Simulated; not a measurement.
# ThCl6Cs2, a composed functional: a self-consistent calculation at fixed positions

Program: an electronic-structure code (development build), plane waves with its own PAW datasets. The cell is strained, with displaced atoms. It was generated, and needn't be a real material.

## Input

Lengths are in Å, energies in eV and positions fractional. Keys for the starting density, mixing and convergence are left out.

```yaml
crystal:
  lattice:
    - [7.772865, -0.067771, 0.128197]
    - [-3.945124, 6.611209, -0.052408]
    - [0.101662, 0.010705, 6.053691]
  atoms:
    - { symbol: Th, position: [0.98973, 0.981797, 0.983896] }
    - { symbol: Cl, position: [0.176342, 0.807877, 0.275478] }
    - { symbol: Cl, position: [0.172073, 0.347588, 0.248952] }
    - { symbol: Cl, position: [0.651957, 0.810742, 0.236192] }
    - { symbol: Cl, position: [0.806421, 0.170269, 0.747077] }
    - { symbol: Cl, position: [0.353654, 0.166847, 0.763411] }
    - { symbol: Cl, position: [0.806497, 0.611274, 0.751842] }
    - { symbol: Cs, position: [0.335709, 0.660556, 0.74054] }
    - { symbol: Cs, position: [0.664213, 0.329315, 0.244395] }
kpoints:
  mp_grid: { grid: [3, 3, 3], shift: [0.5, 0.0, 0.5] }
magnetization:
  spin_polarized: false
scf:
  occupations: { method: fermi_dirac }
  lower_state_search: "off"
hamiltonian:
  pseudopotentials: { kind: paw }
  xc: { exchange: r2scan, correlation: pbe }
basis:
  ecutwfc: 500
```

## Result

- Free energy: -31136.7372 eV per cell, -3459.6375 eV per atom (its zero depends on the PAW datasets)
- Energy extrapolated to zero smearing: -31136.7372 eV per cell
- Valence electrons: 72
- k-points at the start of the run: 14
- Spin: not polarised

Electrons near each atom are the smooth valence density's integral over a sphere (radii in Å: Th 1.40, Cl 1.28, Cs 1.40). The spheres may overlap, only waves up to 11 Å⁻¹ are summed, and the values aren't ionic charges.

| Atom | Electrons |
|---|---|
| Th 1 | 8.29 |
| Cl 2 | 6.21 |
| Cl 3 | 6.22 |
| Cl 4 | 6.27 |
| Cl 5 | 6.22 |
| Cl 6 | 6.26 |
| Cl 7 | 6.24 |
| Cs 8 | 6.68 |
| Cs 9 | 6.69 |

Long-wave Fourier components of the smooth valence density, as its integral over the cell times exp(-iG·r), in electrons:

| h k l | d, Å | Re | Im |
|---|---|---|---|
| 1 -1 0 | 6.742 | 4.63 | -0.94 |
| 1 0 0 | 6.638 | 4.52 | 1.26 |
| 0 1 0 | 6.577 | 4.13 | 0.43 |
| 0 0 1 | 6.051 | 8.32 | 0.84 |
| 1 -1 1 | 4.565 | 9.63 | -0.62 |
| 1 0 1 | 4.541 | 3.98 | 0.94 |
| 0 1 1 | 4.462 | 8.53 | 0.40 |
| 1 -1 -1 | 4.444 | 5.77 | 0.12 |
| 0 1 -1 | 4.444 | 4.47 | -1.05 |
| 1 0 -1 | 4.405 | 7.36 | 2.19 |
| 2 -1 0 | 3.884 | 5.69 | 0.51 |
| 1 -2 0 | 3.848 | 5.83 | -0.50 |
| 1 1 0 | 3.790 | 5.46 | 0.19 |
| 2 -2 0 | 3.371 | -10.5 | 1.30 |

This state isn't known to be the ground state.
